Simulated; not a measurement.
# Sc2F6, a composed functional: a self-consistent calculation at fixed positions

Program: an electronic-structure code (development build), plane waves with its own PAW datasets. The cell is strained, with displaced atoms. It was generated, and needn't be a real material.

## Input

Lengths are in Å, energies in eV and positions fractional. Keys for the starting density, mixing and convergence are left out.

```yaml
crystal:
  lattice:
    - [2.526024, 4.424646, -0.079558]
    - [-2.450692, 4.381153, -0.038269]
    - [-0.064015, -2.999364, 4.693891]
  atoms:
    - { symbol: Sc, position: [0.99904, 0.013375, 0.991062] }
    - { symbol: Sc, position: [0.538646, 0.470368, 0.510505] }
    - { symbol: F, position: [0.88274, 0.246505, 0.742908] }
    - { symbol: F, position: [0.636049, 0.853531, 0.713277] }
    - { symbol: F, position: [0.2813, 0.605424, 0.744758] }
    - { symbol: F, position: [0.096871, 0.745773, 0.247826] }
    - { symbol: F, position: [0.348148, 0.133048, 0.235975] }
    - { symbol: F, position: [0.747741, 0.370129, 0.268447] }
kpoints:
  mp_grid: { grid: [4, 5, 4], shift: [0.0, 0.0, 0.5] }
magnetization:
  spin_polarized: false
scf:
  occupations: { method: fermi_dirac }
  lower_state_search: "off"
hamiltonian:
  pseudopotentials: { kind: paw }
  xc: { exchange: { pbe: 0.78, slater: 0.22 }, correlation: pbesol }
basis:
  ecutwfc: 420
```

## Result

- Free energy: -9089.6272 eV per cell, -1136.2034 eV per atom (its zero depends on the PAW datasets)
- Energy extrapolated to zero smearing: -9089.6272 eV per cell
- Valence electrons: 64
- k-points at the start of the run: 40
- Spin: not polarised

Electrons near each atom are the smooth valence density's integral over a sphere (radii in Å: Sc 1.40, F 0.96). The spheres may overlap, only waves up to 11 Å⁻¹ are summed, and the values aren't ionic charges.

| Atom | Electrons |
|---|---|
| Sc 1 | 10.44 |
| Sc 2 | 11.12 |
| F 3 | 6.85 |
| F 4 | 6.78 |
| F 5 | 6.75 |
| F 6 | 6.71 |
| F 7 | 6.80 |
| F 8 | 6.79 |

Long-wave Fourier components of the smooth valence density, as its integral over the cell times exp(-iG·r), in electrons:

| h k l | d, Å | Re | Im |
|---|---|---|---|
| 0 0 1 | 4.653 | -2.10 | 0.82 |
| 1 1 -1 | 4.230 | -1.23 | -1.52 |
| 1 0 0 | 4.132 | 0.93 | 2.19 |
| 0 1 0 | 4.111 | -1.22 | -2.31 |
| 1 0 -1 | 3.747 | 19.9 | -1.83 |
| 1 1 0 | 3.678 | 18.8 | -1.49 |
| 0 1 -1 | 3.660 | 19.3 | 0.88 |
| 1 1 -2 | 2.771 | 6.59 | -3.81 |
| 0 1 1 | 2.711 | 7.18 | -0.84 |
| 1 0 1 | 2.689 | 7.34 | -4.99 |
| 2 1 -1 | 2.546 | -8.53 | -1.56 |
| 1 2 -1 | 2.509 | -1.48 | -0.34 |
| 1 -1 0 | 2.488 | 0.45 | -1.00 |
| 1 0 -2 | 2.382 | -0.63 | -1.33 |

This state isn't known to be the ground state.
